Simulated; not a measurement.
# Ru2As2, PBEsol: a self-consistent calculation at fixed positions

Program: an electronic-structure code (development build), plane waves with its own PAW datasets. The cell is a known structure type with other elements put in, at an estimated volume. It was generated, and needn't be a real material.

## Input

Lengths are in Å, energies in eV and positions fractional. Keys for the starting density, mixing and convergence are left out.

```yaml
crystal:
  lattice:
    - [5.40513211, 2.70256606, 2.70256606]
    - [2.70256606, 5.40513211, 2.70256606]
    - [2.70256606, 2.70256606, 5.40513211]
  symmetry: { detect: false, time_reversal: true }
  atoms:
    - { symbol: Ru, position: [0.0, 0.0, 0.0], spin: 5.0 }
    - { symbol: Ru, position: [0.5, 0.5, 0.5], spin: -5.0 }
    - { symbol: As, position: [0.25, 0.25, 0.25] }
    - { symbol: As, position: [0.75, 0.75, 0.75] }
kpoints:
  mp_grid: { grid: [6, 6, 6], shift: [0.5, 0.5, 0.5] }
magnetization:
  spin_polarized: true
scf:
  occupations: { method: fermi_dirac }
hamiltonian:
  pseudopotentials: { kind: paw }
  xc: pbesol
basis:
  ecutwfc: 420
```

## Result

- Free energy: -21256.2749 eV per cell, -5314.0687 eV per atom (its zero depends on the PAW datasets)
- Energy extrapolated to zero smearing: -21256.1736 eV per cell
- Valence electrons: 62
- k-points at the start of the run: 108
- Spin: collinear
- Total spin moment of the cell: about -1.3 μB

Electrons near each atom are the smooth valence density's integral over a sphere (radii in Å: Ru 1.40, As 1.40). The spheres may overlap, only waves up to 11 Å⁻¹ are summed, and the values aren't ionic charges. The spin moments are the program's own, from other spheres that don't overlap.

| Atom | Electrons | Spin moment, μB |
|---|---|---|
| Ru 1 | 14.87 | -0.54 |
| Ru 2 | 14.87 | -0.55 |
| As 3 | 13.97 | -0.01 |
| As 4 | 13.97 | -0.01 |

Long-wave Fourier components of the smooth valence density, as its integral over the cell times exp(-iG·r), in electrons:

| h k l | d, Å | Re | Im |
|---|---|---|---|
| 2 2 2 | 3.121 | -0.54 | 0.00 |
| 1 0 1 | 3.121 | -0.54 | 0.00 |
| 0 1 1 | 3.121 | -0.54 | 0.00 |
| 1 1 0 | 3.121 | -0.54 | 0.00 |
| 1 2 1 | 2.703 | 35.8 | 0.00 |
| 1 1 2 | 2.703 | 35.8 | 0.00 |
| 2 1 1 | 2.703 | 35.8 | 0.00 |
| 2 3 3 | 1.911 | 24.4 | 0.00 |
| 3 2 3 | 1.911 | 24.4 | 0.00 |
| 3 3 2 | 1.911 | 24.4 | 0.00 |
| 0 1 -1 | 1.911 | 24.4 | 0.00 |
| 1 -1 0 | 1.911 | 24.4 | 0.00 |
| 1 0 -1 | 1.911 | 24.4 | 0.00 |
| 3 4 3 | 1.630 | -3.62 | 0.00 |

This state isn't known to be the ground state.
